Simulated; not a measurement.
# Se8SnMo6O8Y4, PBE: a self-consistent calculation at fixed positions

Program: an electronic-structure code (development build), plane waves with its own PAW datasets. The cell is a stack of two films. It was generated, and needn't be a real material.

## Input

Lengths are in Å, energies in eV and positions fractional. Keys for the starting density, mixing and convergence are left out.

```yaml
crystal:
  lattice:
    - [6.383014, 0.013756, 0.001614]
    - [0.031276, 6.503333, -0.07744]
    - [0.003295, -0.158046, 13.367123]
  atoms:
    - { symbol: Se, position: [0.590828, 0.274085, 0.034193] }
    - { symbol: Se, position: [0.974143, 0.632806, 0.179788] }
    - { symbol: Se, position: [0.233458, 0.01703, 0.387024] }
    - { symbol: Se, position: [0.112663, 0.498429, 0.462463] }
    - { symbol: Se, position: [0.731973, 0.153021, 0.316307] }
    - { symbol: Se, position: [0.479472, 0.758763, 0.113959] }
    - { symbol: Se, position: [0.094569, 0.131085, 0.097584] }
    - { symbol: Se, position: [0.614242, 0.651614, 0.393354] }
    - { symbol: Sn, position: [0.85964, 0.895945, 0.522199] }
    - { symbol: Mo, position: [0.41987, 0.118554, 0.198362], spin: 2.0 }
    - { symbol: Mo, position: [0.268763, 0.448392, 0.092154], spin: 2.0 }
    - { symbol: Mo, position: [0.094923, 0.307123, 0.278404], spin: 2.0 }
    - { symbol: Mo, position: [0.297603, 0.670083, 0.291704], spin: 2.0 }
    - { symbol: Mo, position: [0.445607, 0.324441, 0.395381], spin: 2.0 }
    - { symbol: Mo, position: [0.635307, 0.473946, 0.21452], spin: 2.0 }
    - { symbol: O, position: [0.493814, 0.117259, 0.721944] }
    - { symbol: O, position: [0.984508, 0.049721, 0.76204] }
    - { symbol: O, position: [0.685161, 0.566196, 0.760674] }
    - { symbol: O, position: [0.18487, 0.623916, 0.721968] }
    - { symbol: "Y", position: [0.212989, 0.950814, 0.646961] }
    - { symbol: "Y", position: [0.710354, 0.228729, 0.835505] }
    - { symbol: "Y", position: [0.95968, 0.728599, 0.834027] }
    - { symbol: "Y", position: [0.451458, 0.438175, 0.64152] }
    - { symbol: O, position: [0.255604, 0.787746, 0.918336] }
    - { symbol: O, position: [0.753598, 0.929845, 0.924663] }
    - { symbol: O, position: [0.916568, 0.43058, 0.927223] }
    - { symbol: O, position: [0.412604, 0.277792, 0.916135] }
kpoints:
  mp_grid: { grid: [3, 3, 2], shift: [0.0, 0.5, 0.0] }
magnetization:
  spin_polarized: true
scf:
  occupations: { method: fermi_dirac }
hamiltonian:
  pseudopotentials: { kind: paw }
  xc: pbe
basis:
  ecutwfc: 420
```

## Result

- Free energy: -99452.6797 eV per cell, -3683.4326 eV per atom (its zero depends on the PAW datasets)
- Energy extrapolated to zero smearing: -99452.4207 eV per cell
- Valence electrons: 318
- k-points at the start of the run: 10
- Spin: collinear

Electrons near each atom are the smooth valence density's integral over a sphere (radii in Å: Se 1.40, Sn 1.40, Mo 1.40, O 0.95, Y 1.40). The spheres may overlap, only waves up to 11 Å⁻¹ are summed, and the values aren't ionic charges. The spin moments are the program's own, from other spheres that don't overlap.

| Atom | Electrons | Spin moment, μB |
|---|---|---|
| Se 1 | 15.20 | 0.02 |
| Se 2 | 15.27 | 0.01 |
| Se 3 | 15.25 | 0.00 |
| Se 4 | 15.05 | 0.00 |
| Se 5 | 15.35 | 0.00 |
| Se 6 | 15.17 | 0.01 |
| Se 7 | 15.18 | 0.01 |
| Se 8 | 15.30 | 0.00 |
| Sn 9 | 12.08 | 0.00 |
| Mo 10 | 12.85 | 0.02 |
| Mo 11 | 12.83 | 0.00 |
| Mo 12 | 12.85 | 0.03 |
| Mo 13 | 12.81 | 0.00 |
| Mo 14 | 13.04 | -0.01 |
| Mo 15 | 12.89 | 0.00 |
| O 16 | 5.60 | 0.01 |
| O 17 | 5.60 | 0.04 |
| O 18 | 5.56 | 0.06 |
| O 19 | 5.59 | 0.05 |
| Y 20 | 8.93 | 0.00 |
| Y 21 | 9.12 | 0.00 |
| Y 22 | 9.11 | -0.01 |
| Y 23 | 8.80 | 0.00 |
| O 24 | 5.29 | 1.05 |
| O 25 | 5.47 | 0.53 |
| O 26 | 5.49 | 0.36 |
| O 27 | 5.49 | 0.03 |

Long-wave Fourier components of the smooth valence density, as its integral over the cell times exp(-iG·r), in electrons:

| h k l | d, Å | Re | Im |
|---|---|---|---|
| 0 0 1 | 13.364 | 7.15 | -71.3 |
| 0 0 2 | 6.682 | -26.5 | 11.1 |
| 0 1 0 | 6.502 | -21.0 | -19.7 |
| 1 0 0 | 6.383 | -17.4 | -21.6 |
| 0 1 -1 | 5.902 | 12.0 | -34.3 |
| 0 1 1 | 5.793 | -17.5 | 3.86 |
| 1 0 1 | 5.761 | -25.9 | 26.3 |
| 1 0 -1 | 5.758 | 12.6 | -7.61 |
| 0 1 -2 | 4.716 | -2.54 | -1.83 |
| 1 0 2 | 4.617 | -19.2 | 1.33 |
| 1 0 -2 | 4.614 | 23.2 | -5.21 |
| 0 1 2 | 4.606 | 9.95 | 2.27 |
| 1 1 0 | 4.571 | 13.5 | 20.2 |
| 1 -1 0 | 4.539 | 7.65 | -18.8 |

This state isn't known to be the ground state.
